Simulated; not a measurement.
# Sr4Hf2F2B6, r2SCAN: a self-consistent calculation at fixed positions

Program: an electronic-structure code (development build), plane waves with its own PAW datasets. The cell is a known structure type with other elements put in, at an estimated volume. It was generated, and needn't be a real material.

## Input

Lengths are in Å, energies in eV and positions fractional. Keys for the starting density, mixing and convergence are left out.

```yaml
crystal:
  lattice:
    - [3.970715, 0.0, 0.0]
    - [0.0, 3.970715, 0.0]
    - [0.0, 0.0, 13.530064]
  atoms:
    - { symbol: Sr, position: [0.25, 0.25, 0.1219] }
    - { symbol: Sr, position: [0.75, 0.75, 0.8781] }
    - { symbol: Sr, position: [0.25, 0.25, 0.39498] }
    - { symbol: Sr, position: [0.75, 0.75, 0.60502] }
    - { symbol: Hf, position: [0.75, 0.75, 0.27216] }
    - { symbol: Hf, position: [0.25, 0.25, 0.72784] }
    - { symbol: F, position: [0.75, 0.75, 0.0674] }
    - { symbol: F, position: [0.25, 0.25, 0.9326] }
    - { symbol: B, position: [0.25, 0.75, 0.2461] }
    - { symbol: B, position: [0.75, 0.25, 0.2461] }
    - { symbol: B, position: [0.75, 0.25, 0.7539] }
    - { symbol: B, position: [0.25, 0.75, 0.7539] }
    - { symbol: B, position: [0.75, 0.75, 0.4188] }
    - { symbol: B, position: [0.25, 0.25, 0.5812] }
kpoints:
  mp_grid: { grid: [5, 5, 2], shift: [0.5, 0.5, 0.0] }
magnetization:
  spin_polarized: false
scf:
  occupations: { method: fermi_dirac }
  lower_state_search: "off"
hamiltonian:
  pseudopotentials: { kind: paw }
  xc: r2scan
basis:
  ecutwfc: 500
```

## Result

- Free energy: -48233.5985 eV per cell, -3445.2570 eV per atom (its zero depends on the PAW datasets)
- Energy extrapolated to zero smearing: -48233.4094 eV per cell
- Valence electrons: 124
- k-points at the start of the run: 12
- Spin: not polarised

Electrons near each atom are the smooth valence density's integral over a sphere (radii in Å: Sr 1.40, Hf 1.40, F 0.96, B 1.15). The spheres may overlap, only waves up to 11 Å⁻¹ are summed, and the values aren't ionic charges.

| Atom | Electrons |
|---|---|
| Sr 1 | 8.19 |
| Sr 2 | 8.19 |
| Sr 3 | 8.30 |
| Sr 4 | 8.30 |
| Hf 5 | 25.43 |
| Hf 6 | 25.43 |
| F 7 | 6.69 |
| F 8 | 6.69 |
| B 9 | 3.13 |
| B 10 | 3.13 |
| B 11 | 3.13 |
| B 12 | 3.13 |
| B 13 | 2.76 |
| B 14 | 2.76 |

Long-wave Fourier components of the smooth valence density, as its integral over the cell times exp(-iG·r), in electrons:

| h k l | d, Å | Re | Im |
|---|---|---|---|
| 0 0 1 | 13.530 | -0.58 | 0.00 |
| 0 0 2 | 6.765 | -40.0 | 0.00 |
| 0 0 3 | 4.510 | 16.8 | 0.00 |
| 0 1 1 | 3.810 | 30.9 | 0.00 |
| 0 1 -1 | 3.810 | -30.9 | 0.00 |
| 1 0 1 | 3.810 | 30.9 | 0.00 |
| 1 0 -1 | 3.810 | -30.9 | 0.00 |
| 0 1 2 | 3.424 | -4.89 | 0.00 |
| 0 1 -2 | 3.424 | 4.89 | 0.00 |
| 1 0 2 | 3.424 | -4.89 | 0.00 |
| 1 0 -2 | 3.424 | 4.89 | 0.00 |
| 0 0 4 | 3.382 | 15.9 | 0.00 |
| 0 1 3 | 2.980 | -34.1 | 0.00 |
| 0 1 -3 | 2.980 | 34.1 | 0.00 |

This state isn't known to be the ground state.
